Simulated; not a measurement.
# Zr3SiO, PBE: a self-consistent calculation at fixed positions

Program: an electronic-structure code (development build), plane waves with its own PAW datasets. The cell is a known structure type with other elements put in, then strained and with its atoms displaced. It was generated, and needn't be a real material.

## Input

Lengths are in Å, energies in eV and positions fractional. Keys for the starting density, mixing and convergence are left out.

```yaml
crystal:
  lattice:
    - [4.203271, -0.089218, -0.080422]
    - [-0.089218, 4.349537, 0.034252]
    - [-0.080422, 0.034252, 4.405245]
  atoms:
    - { symbol: Zr, position: [0.498294, 0.005075, 0.968884] }
    - { symbol: Zr, position: [0.023624, 0.544449, 0.962444] }
    - { symbol: Zr, position: [0.943416, 0.992516, 0.50016] }
    - { symbol: Si, position: [0.455157, 0.49507, 0.51055] }
    - { symbol: O, position: [0.935278, 0.988596, 0.972789] }
kpoints:
  mp_grid: { grid: [4, 4, 4], shift: [0.5, 0.5, 0.5] }
magnetization:
  spin_polarized: false
scf:
  occupations: { method: fermi_dirac }
  lower_state_search: "off"
hamiltonian:
  pseudopotentials: { kind: paw }
  xc: pbe
basis:
  ecutwfc: 420
```

## Result

- Free energy: -13756.2005 eV per cell, -2751.2401 eV per atom (its zero depends on the PAW datasets)
- Energy extrapolated to zero smearing: -13756.1204 eV per cell
- Valence electrons: 46
- k-points at the start of the run: 32
- Spin: not polarised

Electrons near each atom are the smooth valence density's integral over a sphere (radii in Å: Zr 1.40, Si 1.40, O 0.95). The spheres may overlap, only waves up to 11 Å⁻¹ are summed, and the values aren't ionic charges.

| Atom | Electrons |
|---|---|
| Zr 1 | 10.76 |
| Zr 2 | 10.52 |
| Zr 3 | 10.40 |
| Si 4 | 3.33 |
| O 5 | 6.01 |

Long-wave Fourier components of the smooth valence density, as its integral over the cell times exp(-iG·r), in electrons:

| h k l | d, Å | Re | Im |
|---|---|---|---|
| 0 0 1 | 4.402 | 10.8 | 4.72 |
| 0 1 0 | 4.346 | 11.5 | 2.77 |
| 1 0 0 | 4.198 | 10.1 | 2.92 |
| 0 1 1 | 3.116 | -0.79 | 2.06 |
| 1 0 -1 | 3.096 | -0.73 | -1.90 |
| 1 -1 0 | 3.084 | -1.16 | 2.56 |
| 0 1 -1 | 3.071 | 0.12 | 1.03 |
| 1 0 1 | 2.984 | -0.78 | -0.11 |
| 1 1 0 | 2.959 | -0.94 | 7.26 |
| 1 -1 -1 | 2.571 | -11.0 | 0.24 |
| 1 -1 1 | 2.483 | -10.3 | -2.36 |
| 1 1 -1 | 2.475 | -9.04 | 3.01 |
| 1 1 1 | 2.438 | -10.4 | 0.55 |
| 0 0 2 | 2.201 | 14.1 | 4.29 |

This state isn't known to be the ground state.
